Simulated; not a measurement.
# B2PtCs2, r2SCAN: a self-consistent calculation at fixed positions

Program: an electronic-structure code (development build), plane waves with its own PAW datasets. The cell is a known structure type with other elements put in, at an estimated volume. It was generated, and needn't be a real material.

## Input

Lengths are in Å, energies in eV and positions fractional. Keys for the starting density, mixing and convergence are left out.

```yaml
crystal:
  lattice:
    - [5.396723, 0.0, 0.0]
    - [-2.698362, 4.673702, 0.0]
    - [0.0, 0.0, 5.251673]
  atoms:
    - { symbol: B, position: [0.0, 0.0, 0.3794] }
    - { symbol: B, position: [0.0, 0.0, 0.6206] }
    - { symbol: Pt, position: [0.0, 0.0, 0.0] }
    - { symbol: Cs, position: [0.3333, 0.6667, 0.2758] }
    - { symbol: Cs, position: [0.6667, 0.3333, 0.7242] }
kpoints:
  mp_grid: { grid: [4, 4, 4], shift: [0.0, 0.0, 0.0] }
magnetization:
  spin_polarized: false
scf:
  occupations: { method: fermi_dirac, width: 0.0845 }
  lower_state_search: "off"
hamiltonian:
  pseudopotentials: { kind: paw }
  xc: r2scan
basis:
  ecutwfc: 500
```

## Result

- Free energy: -24218.1865 eV per cell, -4843.6373 eV per atom (its zero depends on the PAW datasets)
- Energy extrapolated to zero smearing: -24218.1434 eV per cell
- Valence electrons: 42
- k-points at the start of the run: 24
- Spin: not polarised

Electrons near each atom are the smooth valence density's integral over a sphere (radii in Å: B 1.15, Pt 1.40, Cs 1.40). The spheres may overlap, only waves up to 11 Å⁻¹ are summed, and the values aren't ionic charges.

| Atom | Electrons |
|---|---|
| B 1 | 3.52 |
| B 2 | 3.52 |
| Pt 3 | 17.27 |
| Cs 4 | 6.72 |
| Cs 5 | 6.72 |

Long-wave Fourier components of the smooth valence density, as its integral over the cell times exp(-iG·r), in electrons:

| h k l | d, Å | Re | Im |
|---|---|---|---|
| 0 0 1 | 5.252 | 9.78 | 0.00 |
| 0 1 0 | 4.674 | 13.7 | 0.00 |
| 1 0 0 | 4.674 | 13.7 | 0.00 |
| 1 -1 0 | 4.674 | 13.7 | 0.00 |
| 0 1 1 | 3.491 | 17.1 | 0.00 |
| 0 1 -1 | 3.491 | 3.69 | 0.00 |
| 1 0 1 | 3.491 | 3.69 | 0.00 |
| 1 0 -1 | 3.491 | 17.1 | 0.00 |
| 1 -1 1 | 3.491 | 17.1 | 0.00 |
| 1 -1 -1 | 3.491 | 3.69 | 0.00 |
| 1 1 0 | 2.698 | 16.6 | 0.00 |
| 1 -2 0 | 2.698 | 16.6 | 0.00 |
| 2 -1 0 | 2.698 | 16.6 | 0.00 |
| 0 0 2 | 2.626 | 5.63 | 0.00 |

This state isn't known to be the ground state.
